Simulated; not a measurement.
# H2Si2Ga2Ca2, PBE: a self-consistent calculation at fixed positions

Program: an electronic-structure code (development build), plane waves with its own PAW datasets. The cell is a slab in vacuum. It was generated, and needn't be a real material.

## Input

Lengths are in Å, energies in eV and positions fractional. Keys for the starting density, mixing and convergence are left out.

```yaml
crystal:
  lattice:
    - [3.980199, 0.0, 0.0]
    - [0.010585, -4.632179, 0.0]
    - [0.0, 0.0, 22.5896916]
  atoms:
    - { symbol: H, position: [0.423024, 0.915075, 0.37627782] }
    - { symbol: H, position: [0.898083, 0.943857, 0.5271163] }
    - { symbol: Si, position: [0.929849, 0.437944, 0.42757349] }
    - { symbol: Si, position: [0.398674, 0.444598, 0.5847969] }
    - { symbol: Ga, position: [0.364612, 0.575577, 0.39169828] }
    - { symbol: Ga, position: [0.931232, 0.576693, 0.53335611] }
    - { symbol: Ca, position: [0.399968, 0.992125, 0.48446914] }
    - { symbol: Ca, position: [0.906583, 0.001011, 0.62372218] }
kpoints:
  mp_grid: { grid: [5, 4, 1], shift: [0.5, 0.5, 0.0] }
magnetization:
  spin_polarized: false
scf:
  occupations: { method: fermi_dirac }
  lower_state_search: "off"
hamiltonian:
  pseudopotentials: { kind: paw }
  xc: pbe
efield:
  axis: 3
  dipole_correction: true
basis:
  ecutwfc: 420
```

## Result

- Free energy: -12502.4490 eV per cell, -1562.8061 eV per atom (its zero depends on the PAW datasets)
- Energy extrapolated to zero smearing: -12502.4362 eV per cell
- Valence electrons: 56
- k-points at the start of the run: 10
- Spin: not polarised

Electrons near each atom are the smooth valence density's integral over a sphere (radii in Å: H 0.66, Si 1.40, Ga 1.40, Ca 1.40). The spheres may overlap, only waves up to 11 Å⁻¹ are summed, and the values aren't ionic charges.

| Atom | Electrons |
|---|---|
| H 1 | 0.65 |
| H 2 | 0.71 |
| Si 3 | 3.68 |
| Si 4 | 3.36 |
| Ga 5 | 12.45 |
| Ga 6 | 12.43 |
| Ca 7 | 8.52 |
| Ca 8 | 8.43 |

Long-wave Fourier components of the smooth valence density, as its integral over the cell times exp(-iG·r), in electrons:

| h k l | d, Å | Re | Im |
|---|---|---|---|
| 0 0 1 | 22.590 | -48.1 | 0.23 |
| 0 0 2 | 11.295 | 28.6 | -0.10 |
| 0 0 3 | 7.530 | -7.48 | 0.11 |
| 0 0 4 | 5.647 | -5.95 | -1.30 |
| 0 1 0 | 4.632 | -7.49 | 9.31 |
| 0 1 1 | 4.538 | 9.28 | -0.50 |
| 0 1 -1 | 4.538 | 4.42 | -15.8 |
| 0 0 5 | 4.518 | 7.88 | 4.19 |
| 0 1 2 | 4.286 | -8.07 | -5.01 |
| 0 1 -2 | 4.286 | -1.63 | 15.5 |
| 1 0 0 | 3.980 | 2.82 | -4.00 |
| 0 1 3 | 3.945 | 3.12 | 3.75 |
| 0 1 -3 | 3.945 | -0.16 | -7.49 |
| 1 0 1 | 3.920 | -10.8 | 12.7 |

This state isn't known to be the ground state.
